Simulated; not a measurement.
# BaSr2S4Sb, B3LYP5: a self-consistent calculation at fixed positions

Program: an electronic-structure code (development build), plane waves with its own PAW datasets. The cell is a known structure type with other elements put in, at an estimated volume. It was generated, and needn't be a real material.

## Input

Lengths are in Å, energies in eV and positions fractional. Keys for the starting density, mixing and convergence are left out.

```yaml
crystal:
  lattice:
    - [-3.584998, 3.584998, 4.393003]
    - [3.584998, -3.584998, 4.393003]
    - [3.584998, 3.584998, -4.393003]
  atoms:
    - { symbol: Ba, position: [0.0, 0.0, 0.0] }
    - { symbol: Sr, position: [0.75, 0.25, 0.5] }
    - { symbol: Sr, position: [0.25, 0.75, 0.5] }
    - { symbol: S, position: [0.857, 0.459, 0.0] }
    - { symbol: S, position: [0.541, 0.541, 0.398] }
    - { symbol: S, position: [0.459, 0.857, 0.0] }
    - { symbol: S, position: [0.143, 0.143, 0.602] }
    - { symbol: Sb, position: [0.5, 0.5, 0.0] }
kpoints:
  mp_grid: { grid: [2, 2, 2], shift: [0, 0, 0] }
magnetization:
  spin_polarized: false
scf:
  occupations: { method: fermi_dirac }
hamiltonian:
  pseudopotentials: { kind: paw }
  xc: b3lyp5
basis:
  ecutwfc: 420
```

## Result

The hybrid ran on the mesh above. Its free energy and density were then corrected to a 3×3×4 mesh, by adding the change that a BLYP run showed between the two meshes.

- Free energy: -23185.9467 eV per cell, -2898.2433 eV per atom (its zero depends on the PAW datasets)
- Valence electrons: 69
- k-points at the start of the run: 4
- Spin: not polarised

Electrons near each atom are the smooth valence density's integral over a sphere (radii in Å: Ba 1.40, Sr 1.40, S 1.32, Sb 1.40). The spheres may overlap, only waves up to 11 Å⁻¹ are summed, and the values aren't ionic charges.

| Atom | Electrons |
|---|---|
| Ba 1 | 7.34 |
| Sr 2 | 8.19 |
| Sr 3 | 8.19 |
| S 4 | 5.49 |
| S 5 | 5.49 |
| S 6 | 5.49 |
| S 7 | 5.49 |
| Sb 8 | 13.20 |

Long-wave Fourier components of the smooth valence density, as its integral over the cell times exp(-iG·r), in electrons:

| h k l | d, Å | Re | Im |
|---|---|---|---|
| 0 1 0 | 5.555 | -8.83 | 0.00 |
| 0 1 -1 | 5.555 | -8.83 | 0.00 |
| 1 0 0 | 5.555 | -8.83 | 0.00 |
| 1 0 -1 | 5.555 | -8.83 | 0.00 |
| 0 0 1 | 5.070 | 5.94 | 0.00 |
| 1 -1 0 | 5.070 | 5.95 | 0.00 |
| 1 1 -1 | 4.393 | -3.33 | -0.01 |
| 1 -1 -1 | 3.585 | 14.3 | 0.00 |
| 1 -1 1 | 3.585 | 14.3 | 0.00 |
| 0 2 -1 | 3.320 | 23.6 | 10.6 |
| 1 1 0 | 3.320 | 23.6 | -10.6 |
| 1 1 -2 | 3.320 | 23.6 | -10.6 |
| 2 0 -1 | 3.320 | 23.6 | 10.6 |
| 2 -1 -1 | 3.012 | -3.90 | -5.19 |

This state isn't known to be the ground state.
